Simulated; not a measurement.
# Ag5Ba2LaS6, r2SCAN: a self-consistent calculation at fixed positions

Program: an electronic-structure code (development build), plane waves with its own PAW datasets. The cell is a known structure type with other elements put in, at an estimated volume, with no exact symmetry. It was generated, and needn't be a real material.

## Input

Lengths are in Å, energies in eV and positions fractional. Keys for the starting density, mixing and convergence are left out.

```yaml
crystal:
  lattice:
    - [0.03181952, 4.16393134, -0.0890502]
    - [6.86267716, -2.02964014, -0.15369867]
    - [1.2484447, 0.24235526, -10.79893533]
  atoms:
    - { symbol: Ag, position: [0.071329, 0.050619, 0.737004] }
    - { symbol: Ag, position: [0.005975, 0.97497, 0.238838] }
    - { symbol: Ag, position: [0.059593, 0.0247, 0.000785] }
    - { symbol: Ba, position: [0.221746, 0.497025, 0.305759] }
    - { symbol: Ba, position: [0.729523, 0.516027, 0.707085] }
    - { symbol: La, position: [0.530877, 0.005995, 0.502884] }
    - { symbol: S, position: [0.134279, 0.280178, 0.901874] }
    - { symbol: S, position: [0.866974, 0.682953, 0.092789] }
    - { symbol: S, position: [0.13597, 0.253193, 0.555793] }
    - { symbol: S, position: [0.848556, 0.766602, 0.446769] }
    - { symbol: Ag, position: [0.429503, 0.703859, 0.955001] }
    - { symbol: Ag, position: [0.702207, 0.341316, 0.035293] }
    - { symbol: S, position: [0.410304, 0.853459, 0.741083] }
    - { symbol: S, position: [0.595813, 0.163065, 0.248542] }
kpoints:
  mp_grid: { grid: [5, 3, 2], shift: [0.0, 0.5, 0.5] }
magnetization:
  spin_polarized: false
scf:
  occupations: { method: fermi_dirac, width: 0.092 }
  lower_state_search: "off"
hamiltonian:
  pseudopotentials: { kind: paw }
  xc: r2scan
basis:
  ecutwfc: 500
```

## Result

- Free energy: -61662.2030 eV per cell, -4404.4431 eV per atom (its zero depends on the PAW datasets)
- Energy extrapolated to zero smearing: -61662.2029 eV per cell
- Valence electrons: 162
- k-points at the start of the run: 15
- Spin: not polarised

Electrons near each atom are the smooth valence density's integral over a sphere (radii in Å: Ag 1.40, Ba 1.40, La 1.40, S 1.32). The spheres may overlap, only waves up to 11 Å⁻¹ are summed, and the values aren't ionic charges.

| Atom | Electrons |
|---|---|
| Ag 1 | 18.44 |
| Ag 2 | 18.24 |
| Ag 3 | 18.70 |
| Ba 4 | 7.36 |
| Ba 5 | 7.36 |
| La 6 | 8.37 |
| S 7 | 6.04 |
| S 8 | 5.48 |
| S 9 | 5.60 |
| S 10 | 5.53 |
| Ag 11 | 18.10 |
| Ag 12 | 18.17 |
| S 13 | 5.62 |
| S 14 | 5.52 |

Long-wave Fourier components of the smooth valence density, as the integral over the cell of the density times exp(-iG·r), in electrons:

| h k l | d, Å | Re | Im |
|---|---|---|---|
| 0 0 1 | 10.751 | 36.5 | 1.60 |
| 0 1 0 | 6.810 | 32.9 | -3.75 |
| 0 1 1 | 6.165 | -4.04 | 0.10 |
| 0 1 -1 | 5.414 | -3.44 | -1.28 |
| 0 0 2 | 5.376 | 10.8 | -3.39 |
| 0 1 2 | 4.548 | -26.6 | -3.11 |
| 1 0 0 | 3.990 | 22.1 | -3.03 |
| 1 -1 0 | 3.969 | 29.5 | -3.70 |
| 0 1 -2 | 3.954 | -4.54 | 4.03 |
| 1 0 1 | 3.846 | 12.4 | -3.76 |
| 1 -1 -1 | 3.724 | 11.8 | -6.02 |
| 1 -1 1 | 3.722 | -0.47 | 0.80 |
| 1 0 -1 | 3.644 | -8.67 | 7.43 |
| 0 0 3 | 3.584 | 32.2 | 1.36 |

This state isn't known to be the ground state.
